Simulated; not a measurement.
# H8Lu2N2, a composed functional: a self-consistent calculation at fixed positions

Program: an electronic-structure code (development build), plane waves with its own PAW datasets. The cell is a known structure type with other elements put in, at an estimated volume. It was generated, and needn't be a real material.

## Input

Lengths are in Å, energies in eV and positions fractional. Keys for the starting density, mixing and convergence are left out.

```yaml
crystal:
  lattice:
    - [-7.05166, 0.0, 0.0]
    - [0.0, -2.90129, 2.893035]
    - [0.0, 2.90129, 2.893035]
  atoms:
    - { symbol: H, position: [0.75, 0.19602, 0.7549] }
    - { symbol: H, position: [0.25, 0.7549, 0.19602] }
    - { symbol: Lu, position: [0.0, 0.0, 0.0] }
    - { symbol: Lu, position: [0.5, 0.0, 0.0] }
    - { symbol: "N", position: [0.75, 0.016, 0.48496] }
    - { symbol: "N", position: [0.25, 0.48496, 0.016] }
    - { symbol: H, position: [0.90376, 0.82263, 0.47225] }
    - { symbol: H, position: [0.09624, 0.47225, 0.82263] }
    - { symbol: H, position: [0.59624, 0.82263, 0.47225] }
    - { symbol: H, position: [0.40376, 0.47225, 0.82263] }
    - { symbol: H, position: [0.75, 0.2399, 0.25086] }
    - { symbol: H, position: [0.25, 0.25086, 0.2399] }
kpoints:
  mp_grid: { grid: [3, 5, 5], shift: [0.5, 0.0, 0.0] }
magnetization:
  spin_polarized: false
scf:
  occupations: { method: fermi_dirac, width: 0.1338 }
  lower_state_search: "off"
hamiltonian:
  pseudopotentials: { kind: paw }
  xc: { exchange: { pbe: 0.28, rpw86: 0.72 }, correlation: lda }
basis:
  ecutwfc: 420
```

## Result

- Free energy: -30644.5673 eV per cell, -2553.7139 eV per atom (its zero depends on the PAW datasets)
- Energy extrapolated to zero smearing: -30644.4773 eV per cell
- Valence electrons: 68
- k-points at the start of the run: 18
- Spin: not polarised

Electrons near each atom are the smooth valence density's integral over a sphere (radii in Å: H 0.66, Lu 1.40, N 1.02). The spheres may overlap, only waves up to 11 Å⁻¹ are summed, and the values aren't ionic charges.

| Atom | Electrons |
|---|---|
| H 1 | 0.68 |
| H 2 | 0.68 |
| Lu 3 | 22.91 |
| Lu 4 | 22.91 |
| N 5 | 4.92 |
| N 6 | 4.92 |
| H 7 | 0.67 |
| H 8 | 0.67 |
| H 9 | 0.67 |
| H 10 | 0.67 |
| H 11 | 0.66 |
| H 12 | 0.66 |

Long-wave Fourier components of the smooth valence density, as its integral over the cell times exp(-iG·r), in electrons:

| h k l | d, Å | Re | Im |
|---|---|---|---|
| 0 0 1 | 4.097 | 39.2 | -1.15 |
| 0 1 0 | 4.097 | 39.2 | -1.15 |
| 1 0 1 | 3.543 | -0.68 | -8.72 |
| 1 0 -1 | 3.543 | 0.68 | -8.72 |
| 1 1 0 | 3.543 | 0.68 | 8.72 |
| 1 -1 0 | 3.543 | -0.68 | 8.72 |
| 2 0 0 | 3.526 | 28.1 | 0.00 |
| 0 1 -1 | 2.901 | 25.8 | 0.00 |
| 0 1 1 | 2.893 | 26.5 | -2.56 |
| 1 1 -1 | 2.683 | 0.47 | 0.00 |
| 1 -1 1 | 2.683 | -0.47 | 0.00 |
| 2 0 1 | 2.672 | 31.4 | 2.18 |
| 2 0 -1 | 2.672 | 31.4 | -2.18 |
| 2 1 0 | 2.672 | 31.4 | 2.18 |

This state isn't known to be the ground state.
